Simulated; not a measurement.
# Y4Se8Ge2, r2SCAN: a self-consistent calculation at fixed positions

Program: an electronic-structure code (development build), plane waves with its own PAW datasets. The cell is a known structure type with other elements put in, at an estimated volume. It was generated, and needn't be a real material.

## Input

Lengths are in Å, energies in eV and positions fractional. Keys for the starting density, mixing and convergence are left out.

```yaml
crystal:
  lattice:
    - [6.736082, 0.0, 0.0]
    - [0.0, 6.82381, 0.0]
    - [-2.526918, 0.0, 7.72199]
  atoms:
    - { symbol: "Y", position: [0.72384, 0.2231, 0.05514] }
    - { symbol: "Y", position: [0.27616, 0.7231, 0.94486] }
    - { symbol: "Y", position: [0.75544, 0.2138, 0.56422] }
    - { symbol: "Y", position: [0.24456, 0.7138, 0.43578] }
    - { symbol: Se, position: [0.0807, 0.2748, 0.382] }
    - { symbol: Se, position: [0.9193, 0.7748, 0.618] }
    - { symbol: Se, position: [0.0895, 0.2885, 0.9136] }
    - { symbol: Se, position: [0.9105, 0.7885, 0.0864] }
    - { symbol: Se, position: [0.5175, 0.491, 0.2636] }
    - { symbol: Se, position: [0.4825, 0.991, 0.7364] }
    - { symbol: Ge, position: [0.2725, 0.25, 0.1968] }
    - { symbol: Ge, position: [0.7275, 0.75, 0.8032] }
    - { symbol: Se, position: [0.4795, 0.9801, 0.2524] }
    - { symbol: Se, position: [0.5205, 0.4801, 0.7476] }
kpoints:
  mp_grid: { grid: [3, 3, 3], shift: [0.0, 0.5, 0.0] }
magnetization:
  spin_polarized: false
scf:
  occupations: { method: fermi_dirac }
  lower_state_search: "off"
hamiltonian:
  pseudopotentials: { kind: paw }
  xc: r2scan
basis:
  ecutwfc: 500
```

## Result

- Free energy: -67884.6248 eV per cell, -4848.9018 eV per atom (its zero depends on the PAW datasets)
- Energy extrapolated to zero smearing: -67884.4924 eV per cell
- Valence electrons: 200
- k-points at the start of the run: 10
- Spin: not polarised

Electrons near each atom are the smooth valence density's integral over a sphere (radii in Å: Y 1.40, Se 1.40, Ge 1.40). The spheres may overlap, only waves up to 11 Å⁻¹ are summed, and the values aren't ionic charges.

| Atom | Electrons |
|---|---|
| Y 1 | 8.72 |
| Y 2 | 8.72 |
| Y 3 | 8.72 |
| Y 4 | 8.72 |
| Se 5 | 15.19 |
| Se 6 | 15.19 |
| Se 7 | 15.18 |
| Se 8 | 15.18 |
| Se 9 | 15.22 |
| Se 10 | 15.22 |
| Ge 11 | 13.56 |
| Ge 12 | 13.56 |
| Se 13 | 15.23 |
| Se 14 | 15.23 |

Long-wave Fourier components of the smooth valence density, as its integral over the cell times exp(-iG·r), in electrons:

| h k l | d, Å | Re | Im |
|---|---|---|---|
| 0 0 1 | 7.722 | 9.48 | 0.00 |
| 1 0 0 | 6.402 | -13.4 | 0.00 |
| 1 0 -1 | 5.915 | 27.0 | 0.00 |
| 0 1 1 | 5.113 | -24.5 | 0.06 |
| 0 1 -1 | 5.113 | 24.5 | -0.06 |
| 1 1 0 | 4.669 | -20.0 | 5.06 |
| 1 -1 0 | 4.669 | 20.0 | 5.06 |
| 1 1 -1 | 4.469 | -7.51 | 1.25 |
| 1 -1 -1 | 4.469 | 7.51 | 1.25 |
| 1 0 1 | 4.313 | -22.7 | 0.00 |
| 1 0 -2 | 3.883 | 34.4 | 0.00 |
| 0 0 2 | 3.861 | -33.8 | 0.00 |
| 1 1 1 | 3.646 | -10.7 | 0.69 |
| 1 -1 1 | 3.646 | 10.7 | 0.69 |

This state isn't known to be the ground state.
